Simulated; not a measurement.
# Te8Os4, BLYP: a self-consistent calculation at fixed positions

Program: an electronic-structure code (development build), plane waves with its own PAW datasets. The cell is strained, with displaced atoms. It was generated, and needn't be a real material.

## Input

Lengths are in Å, energies in eV and positions fractional. Keys for the starting density, mixing and convergence are left out.

```yaml
crystal:
  lattice:
    - [6.313277, 0.007864, -0.032377]
    - [0.007864, 6.374312, -0.017858]
    - [-0.032377, -0.017858, 6.396118]
  atoms:
    - { symbol: Te, position: [0.40608, 0.373364, 0.396607] }
    - { symbol: Te, position: [0.119043, 0.653002, 0.873137] }
    - { symbol: Te, position: [0.853586, 0.092354, 0.641753] }
    - { symbol: Te, position: [0.625699, 0.847642, 0.126734] }
    - { symbol: Te, position: [0.636233, 0.611536, 0.588446] }
    - { symbol: Te, position: [0.861002, 0.422028, 0.133694] }
    - { symbol: Te, position: [0.149789, 0.866129, 0.379565] }
    - { symbol: Te, position: [0.393467, 0.127723, 0.845026] }
    - { symbol: Os, position: [0.03194, 0.968636, 0.997225] }
    - { symbol: Os, position: [0.50647, 0.021837, 0.5193] }
    - { symbol: Os, position: [0.512628, 0.486366, 0.003902] }
    - { symbol: Os, position: [0.983408, 0.493276, 0.518231] }
kpoints:
  mp_grid: { grid: [3, 3, 3], shift: [0.0, 0.5, 0.5] }
magnetization:
  spin_polarized: false
scf:
  occupations: { method: fermi_dirac }
  lower_state_search: "off"
hamiltonian:
  pseudopotentials: { kind: paw }
  xc: blyp
basis:
  ecutwfc: 420
```

## Result

- Free energy: -101606.4452 eV per cell, -8467.2038 eV per atom (its zero depends on the PAW datasets)
- Energy extrapolated to zero smearing: -101606.4192 eV per cell
- Valence electrons: 192
- k-points at the start of the run: 14
- Spin: not polarised

Electrons near each atom are the smooth valence density's integral over a sphere (radii in Å: Te 1.40, Os 1.40). The spheres may overlap, only waves up to 11 Å⁻¹ are summed, and the values aren't ionic charges.

| Atom | Electrons |
|---|---|
| Te 1 | 14.53 |
| Te 2 | 14.63 |
| Te 3 | 14.43 |
| Te 4 | 14.31 |
| Te 5 | 14.60 |
| Te 6 | 14.45 |
| Te 7 | 14.31 |
| Te 8 | 14.52 |
| Os 9 | 15.24 |
| Os 10 | 15.55 |
| Os 11 | 15.18 |
| Os 12 | 15.14 |

Long-wave Fourier components of the smooth valence density, as its integral over the cell times exp(-iG·r), in electrons:

| h k l | d, Å | Re | Im |
|---|---|---|---|
| 0 0 1 | 6.396 | -4.89 | 4.52 |
| 0 1 0 | 6.374 | -2.37 | 6.98 |
| 1 0 0 | 6.313 | -5.81 | 5.38 |
| 0 1 -1 | 4.527 | -5.30 | -1.53 |
| 1 0 -1 | 4.516 | 2.95 | -4.32 |
| 0 1 1 | 4.502 | 5.06 | 14.8 |
| 1 1 0 | 4.491 | 1.45 | 2.76 |
| 1 -1 0 | 4.480 | -1.16 | -20.2 |
| 1 0 1 | 4.470 | 6.82 | -0.45 |
| 1 1 -1 | 3.695 | 22.7 | 0.60 |
| 1 -1 -1 | 3.675 | 13.2 | 0.53 |
| 1 -1 1 | 3.664 | 11.8 | -6.68 |
| 1 1 1 | 3.656 | 3.54 | -2.82 |
| 0 0 2 | 3.198 | 39.0 | -4.54 |

This state isn't known to be the ground state.
